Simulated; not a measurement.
# NaRb3Br2F8, a composed functional: a self-consistent calculation at fixed positions

Program: an electronic-structure code (development build), plane waves with its own PAW datasets. The cell is a known structure type with other elements put in, at an estimated volume. It was generated, and needn't be a real material.

## Input

Lengths are in Å, energies in eV and positions fractional. Keys for the starting density, mixing and convergence are left out.

```yaml
crystal:
  lattice:
    - [6.154285, 0.0, 0.0]
    - [-3.077142, 5.32977, 0.0]
    - [0.0, 0.0, 8.010642]
  atoms:
    - { symbol: Na, position: [0.0, 0.0, 0.0] }
    - { symbol: Rb, position: [0.0, 0.0, 0.5] }
    - { symbol: Rb, position: [0.3333, 0.6667, 0.145] }
    - { symbol: Rb, position: [0.6667, 0.3333, 0.855] }
    - { symbol: Br, position: [0.3333, 0.6667, 0.743] }
    - { symbol: Br, position: [0.6667, 0.3333, 0.257] }
    - { symbol: F, position: [0.3333, 0.6667, 0.542] }
    - { symbol: F, position: [0.6667, 0.3333, 0.458] }
    - { symbol: F, position: [0.188, 0.812, 0.827] }
    - { symbol: F, position: [0.188, 0.376, 0.827] }
    - { symbol: F, position: [0.624, 0.812, 0.827] }
    - { symbol: F, position: [0.812, 0.188, 0.173] }
    - { symbol: F, position: [0.376, 0.188, 0.173] }
    - { symbol: F, position: [0.812, 0.624, 0.173] }
kpoints:
  mp_grid: { grid: [4, 4, 3], shift: [0.0, 0.0, 0.5] }
magnetization:
  spin_polarized: false
scf:
  occupations: { method: fermi_dirac }
  lower_state_search: "off"
hamiltonian:
  pseudopotentials: { kind: paw }
  xc: { exchange: { pbe: 0.38, slater: 0.62 }, correlation: pbe }
basis:
  ecutwfc: 420
```

## Result

- Free energy: -22743.7305 eV per cell, -1624.5522 eV per atom (its zero depends on the PAW datasets)
- Energy extrapolated to zero smearing: -22743.5260 eV per cell
- Valence electrons: 106
- k-points at the start of the run: 17
- Spin: not polarised

Electrons near each atom are the smooth valence density's integral over a sphere (radii in Å: Na 1.40, Rb 1.40, Br 1.40, F 0.96). The spheres may overlap, only waves up to 11 Å⁻¹ are summed, and the values aren't ionic charges.

| Atom | Electrons |
|---|---|
| Na 1 | 8.37 |
| Rb 2 | 7.42 |
| Rb 3 | 7.47 |
| Rb 4 | 7.47 |
| Br 5 | 9.63 |
| Br 6 | 9.63 |
| F 7 | 6.86 |
| F 8 | 6.86 |
| F 9 | 6.83 |
| F 10 | 6.83 |
| F 11 | 6.83 |
| F 12 | 6.83 |
| F 13 | 6.83 |
| F 14 | 6.83 |

Long-wave Fourier components of the smooth valence density, as its integral over the cell times exp(-iG·r), in electrons:

| h k l | d, Å | Re | Im |
|---|---|---|---|
| 0 0 1 | 8.011 | 15.5 | 0.00 |
| 0 1 0 | 5.330 | -2.97 | 0.00 |
| 1 0 0 | 5.330 | -2.97 | 0.00 |
| 1 -1 0 | 5.330 | -2.99 | 0.00 |
| 1 0 1 | 4.437 | 19.4 | 0.00 |
| 1 0 -1 | 4.437 | -10.3 | 0.00 |
| 0 1 1 | 4.437 | -10.3 | 0.00 |
| 0 1 -1 | 4.437 | 19.4 | 0.00 |
| 1 -1 1 | 4.437 | -10.3 | 0.00 |
| 1 -1 -1 | 4.437 | 19.4 | 0.00 |
| 0 0 2 | 4.005 | -8.07 | 0.00 |
| 1 0 2 | 3.202 | 7.93 | 0.00 |
| 1 0 -2 | 3.202 | 12.6 | 0.00 |
| 0 1 2 | 3.202 | 12.6 | 0.00 |

This state isn't known to be the ground state.
